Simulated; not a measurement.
# BrNC7H4, PBE: a self-consistent calculation at fixed positions

Program: an electronic-structure code (development build), plane waves with its own PAW datasets. The cell is a slab in vacuum. It was generated, and needn't be a real material.

## Input

Lengths are in Å, energies in eV and positions fractional. Keys for the starting density, mixing and convergence are left out.

```yaml
crystal:
  lattice:
    - [4.229633, 0.0, 0.0]
    - [0.065168, -6.20245, 0.0]
    - [0.0, 0.0, 21.51580264]
  atoms:
    - { symbol: Br, position: [0.610635, 0.820616, 0.58784249] }
    - { symbol: "N", position: [0.764747, 0.570754, 0.39505847] }
    - { symbol: C, position: [0.076188, 0.300187, 0.46650051] }
    - { symbol: C, position: [0.15783, 0.336767, 0.52298361] }
    - { symbol: C, position: [0.158025, 0.076934, 0.44140805] }
    - { symbol: H, position: [0.076282, 0.468792, 0.53884903] }
    - { symbol: H, position: [0.064761, 0.064918, 0.40327796] }
    - { symbol: C, position: [0.30221, 0.208614, 0.55868064] }
    - { symbol: C, position: [0.307463, 0.956412, 0.4811643] }
    - { symbol: H, position: [0.386816, 0.237031, 0.60494153] }
    - { symbol: H, position: [0.378899, 0.812561, 0.45988101] }
    - { symbol: C, position: [0.38657, 0.006901, 0.53657226] }
    - { symbol: C, position: [0.926692, 0.439591, 0.42796478] }
kpoints:
  mp_grid: { grid: [4, 3, 1], shift: [0.0, 0.5, 0.0] }
magnetization:
  spin_polarized: false
scf:
  occupations: { method: fermi_dirac }
  lower_state_search: "off"
hamiltonian:
  pseudopotentials: { kind: paw }
  xc: pbe
efield:
  axis: 3
  dipole_correction: true
  amplitude: -0.223
basis:
  ecutwfc: 420
```

## Result

- Free energy: -4981.8402 eV per cell, -383.2185 eV per atom (its zero depends on the PAW datasets)
- Energy extrapolated to zero smearing: -4981.8402 eV per cell
- Valence electrons: 44
- k-points at the start of the run: 7
- Spin: not polarised

Electrons near each atom are the smooth valence density's integral over a sphere (radii in Å: Br 1.40, N 1.02, C 1.06, H 0.66). The spheres may overlap, only waves up to 11 Å⁻¹ are summed, and the values aren't ionic charges.

| Atom | Electrons |
|---|---|
| Br 1 | 6.28 |
| N 2 | 4.95 |
| C 3 | 5.02 |
| C 4 | 5.37 |
| C 5 | 4.87 |
| H 6 | 1.08 |
| H 7 | 1.13 |
| C 8 | 5.04 |
| C 9 | 5.20 |
| H 10 | 0.89 |
| H 11 | 0.93 |
| C 12 | 4.85 |
| C 13 | 4.69 |

Long-wave Fourier components of the smooth valence density, as its integral over the cell times exp(-iG·r), in electrons:

| h k l | d, Å | Re | Im |
|---|---|---|---|
| 0 0 1 | 21.516 | -39.8 | -0.97 |
| 0 0 2 | 10.758 | 28.7 | 1.52 |
| 0 0 3 | 7.172 | -14.7 | -1.41 |
| 0 1 0 | 6.202 | 3.38 | -5.22 |
| 0 1 1 | 5.960 | -4.51 | 9.72 |
| 0 1 -1 | 5.960 | -2.83 | 1.50 |
| 0 0 4 | 5.379 | 2.46 | 0.70 |
| 0 1 2 | 5.373 | 5.71 | -12.8 |
| 0 1 -2 | 5.373 | 2.94 | -0.01 |
| 0 1 3 | 4.691 | -6.27 | 12.9 |
| 0 1 -3 | 4.691 | -3.34 | 0.83 |
| 0 0 5 | 4.303 | 5.20 | 0.32 |
| 1 0 0 | 4.229 | 1.47 | -7.65 |
| 1 0 1 | 4.150 | 0.43 | 3.14 |

This state isn't known to be the ground state.
